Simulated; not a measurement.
# P4Cu2Y2, a composed functional: a self-consistent calculation at fixed positions

Program: an electronic-structure code (development build), plane waves with its own PAW datasets. The cell is strained, with displaced atoms. It was generated, and needn't be a real material.

## Input

Lengths are in Å, energies in eV and positions fractional. Keys for the starting density, mixing and convergence are left out.

```yaml
crystal:
  lattice:
    - [2.722357, 2.700262, 0.096164]
    - [2.684477, -2.662786, -0.094903]
    - [-0.002311, -0.346385, -9.389813]
  atoms:
    - { symbol: P, position: [0.252811, 0.292012, 0.017766] }
    - { symbol: P, position: [0.722861, 0.718168, 0.027351] }
    - { symbol: Cu, position: [0.225272, 0.248846, 0.510667] }
    - { symbol: Cu, position: [0.748409, 0.731725, 0.489737] }
    - { symbol: "Y", position: [0.292582, 0.68688, 0.77917] }
    - { symbol: "Y", position: [0.728479, 0.266591, 0.228258] }
    - { symbol: P, position: [0.199752, 0.686533, 0.326026] }
    - { symbol: P, position: [0.801173, 0.30227, 0.642599] }
kpoints:
  mp_grid: { grid: [5, 5, 2], shift: [0.0, 0.5, 0.5] }
magnetization:
  spin_polarized: false
scf:
  occupations: { method: fermi_dirac, width: 0.0102 }
  lower_state_search: "off"
hamiltonian:
  pseudopotentials: { kind: paw }
  xc: { exchange: rpw86, correlation: vwn5 }
basis:
  ecutwfc: 420
```

## Result

- Free energy: -24374.1904 eV per cell, -3046.7738 eV per atom (its zero depends on the PAW datasets)
- Energy extrapolated to zero smearing: -24374.1897 eV per cell
- Valence electrons: 80
- k-points at the start of the run: 25
- Spin: not polarised

Electrons near each atom are the smooth valence density's integral over a sphere (radii in Å: P 1.39, Cu 1.40, Y 1.40). The spheres may overlap, only waves up to 11 Å⁻¹ are summed, and the values aren't ionic charges.

| Atom | Electrons |
|---|---|
| P 1 | 4.66 |
| P 2 | 4.70 |
| Cu 3 | 18.99 |
| Cu 4 | 18.96 |
| Y 5 | 8.97 |
| Y 6 | 9.24 |
| P 7 | 4.83 |
| P 8 | 5.17 |

Long-wave Fourier components of the smooth valence density, as its integral over the cell times exp(-iG·r), in electrons:

| h k l | d, Å | Re | Im |
|---|---|---|---|
| 0 0 1 | 9.371 | -29.5 | -1.83 |
| 0 0 2 | 4.686 | 22.3 | -1.83 |
| 1 0 0 | 3.830 | 0.89 | 0.41 |
| 0 1 0 | 3.777 | -8.27 | -0.70 |
| 1 0 -1 | 3.612 | -14.5 | -0.26 |
| 0 1 1 | 3.567 | -4.77 | -0.53 |
| 1 0 1 | 3.483 | 6.14 | -1.43 |
| 0 1 -1 | 3.443 | 6.55 | 1.87 |
| 0 0 3 | 3.124 | -26.9 | 0.20 |
| 1 0 -2 | 3.044 | 0.24 | 1.01 |
| 0 1 2 | 3.017 | -9.36 | -0.73 |
| 1 0 2 | 2.893 | 5.73 | -0.21 |
| 0 1 -2 | 2.870 | 10.0 | 0.45 |
| 1 1 0 | 2.703 | -18.8 | -3.33 |

This state isn't known to be the ground state.
